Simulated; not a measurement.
# Sn2Ti2Pt2, r2SCAN: a self-consistent calculation at fixed positions

Program: an electronic-structure code (development build), plane waves with its own PAW datasets. The cell is a crystal's, with a point defect. It was generated, and needn't be a real material.

## Input

Lengths are in Å, energies in eV and positions fractional. Keys for the starting density, mixing and convergence are left out.

```yaml
crystal:
  lattice:
    - [-3.143263, -0.000141, 3.154847]
    - [3.140248, 0.016667, 3.151832]
    - [0.016809, 6.305261, 0.016526]
  atoms:
    - { symbol: Sn, position: [0.991078, 0.993428, 0.488509] }
    - { symbol: Sn, position: [0.436756, 0.490732, 0.992821] }
    - { symbol: Ti, position: [0.959876, 0.998368, 0.980124] }
    - { symbol: Pt, position: [0.513233, 0.54959, 0.47155] }
    - { symbol: Ti, position: [0.968185, 0.489717, 0.216076] }
    - { symbol: Pt, position: [0.541757, 0.046088, 0.755367] }
kpoints:
  mp_grid: { grid: [4, 4, 3], shift: [0.0, 0.0, 0.5] }
magnetization:
  spin_polarized: false
scf:
  occupations: { method: cold, width: 0.0137 }
  lower_state_search: "off"
hamiltonian:
  pseudopotentials: { kind: paw }
  xc: r2scan
basis:
  ecutwfc: 500
```

## Result

- Free energy: -42160.1058 eV per cell, -7026.6843 eV per atom (its zero depends on the PAW datasets)
- Energy extrapolated to zero smearing: -42160.1060 eV per cell
- Valence electrons: 88
- k-points at the start of the run: 26
- Spin: not polarised

Electrons near each atom are the smooth valence density's integral over a sphere (radii in Å: Sn 1.40, Ti 1.40, Pt 1.40). The spheres may overlap, only waves up to 11 Å⁻¹ are summed, and the values aren't ionic charges.

| Atom | Electrons |
|---|---|
| Sn 1 | 12.31 |
| Sn 2 | 12.51 |
| Ti 3 | 10.97 |
| Pt 4 | 16.89 |
| Ti 5 | 11.14 |
| Pt 6 | 17.23 |

Long-wave Fourier components of the smooth valence density, as the integral over the cell of the density times exp(-iG·r), in electrons:

| h k l | d, Å | Re | Im |
|---|---|---|---|
| 0 0 1 | 6.305 | -2.46 | 3.77 |
| 1 0 0 | 4.453 | -8.91 | 5.54 |
| 0 1 0 | 4.449 | -0.01 | -0.41 |
| 0 1 1 | 3.648 | 3.70 | 17.5 |
| 1 0 -1 | 3.638 | 5.29 | 15.3 |
| 1 0 1 | 3.637 | 2.07 | -20.7 |
| 0 1 -1 | 3.622 | -3.94 | -27.2 |
| 1 1 0 | 3.153 | 16.8 | 6.11 |
| 0 0 2 | 3.153 | 16.6 | 5.56 |
| 1 -1 0 | 3.142 | 15.9 | 6.02 |
| 1 1 1 | 2.826 | -13.4 | 4.83 |
| 1 -1 -1 | 2.818 | -4.93 | 6.38 |
| 1 1 -1 | 2.814 | 3.01 | 11.4 |
| 1 -1 1 | 2.806 | -5.99 | -3.09 |

This state isn't known to be the ground state.
